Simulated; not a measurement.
# Bi, PBE: a self-consistent calculation at fixed positions

Program: an electronic-structure code (development build), plane waves with its own PAW datasets. The system is an isolated atom, molecule or cluster in a periodic box.

## Input

Lengths are in Å, energies in eV and positions fractional. Keys for the starting density, mixing and convergence are left out.

```yaml
crystal:
  lattice:
    - [9.124165, 0.0, 0.0]
    - [0.0, 7.534998, 0.0]
    - [0.0, 0.0, 6.418752]
  atoms:
    - { symbol: Bi, position: [0.224962, 0.301465, 0.465339] }
kpoints:
  mp_grid: { grid: [1, 1, 1], shift: [0.0, 0.0, 0.0] }
magnetization:
  spin_polarized: false
scf:
  occupations: { method: fermi_dirac }
  lower_state_search: "off"
hamiltonian:
  pseudopotentials: { kind: paw }
  xc: pbe
basis:
  ecutwfc: 420
```

## Result

- Free energy: -12392.9761 eV per cell, -12392.9761 eV per atom (its zero depends on the PAW datasets)
- Energy extrapolated to zero smearing: -12392.7700 eV per cell
- Valence electrons: 15
- k-points at the start of the run: 1
- Spin: not polarised

Electrons near each atom are the smooth valence density's integral over a sphere (radii in Å: Bi 1.40). The spheres may overlap, only waves up to 11 Å⁻¹ are summed, and the values aren't ionic charges.

| Atom | Electrons |
|---|---|
| Bi 1 | 12.66 |

Long-wave Fourier components of the smooth valence density, as its integral over the cell times exp(-iG·r), in electrons:

| h k l | d, Å | Re | Im |
|---|---|---|---|
| 1 0 0 | 9.124 | 2.15 | -13.6 |
| 0 1 0 | 7.535 | -4.21 | -12.6 |
| 0 0 1 | 6.419 | -12.4 | -2.75 |
| 1 1 0 | 5.810 | -12.1 | 2.02 |
| 1 -1 0 | 5.810 | 10.8 | 5.65 |
| 1 0 1 | 5.250 | -4.32 | 11.0 |
| 1 0 -1 | 5.250 | 0.71 | 11.8 |
| 0 1 1 | 4.886 | 1.20 | 11.3 |
| 0 1 -1 | 4.886 | 5.88 | 9.78 |
| 2 0 0 | 4.562 | -10.4 | -3.37 |
| 1 1 1 | 4.307 | 10.6 | 0.55 |
| 1 1 -1 | 4.307 | 9.85 | -3.98 |
| 1 -1 1 | 4.307 | -8.14 | -6.83 |
| 1 -1 -1 | 4.307 | -10.3 | -2.76 |

This state isn't known to be the ground state.
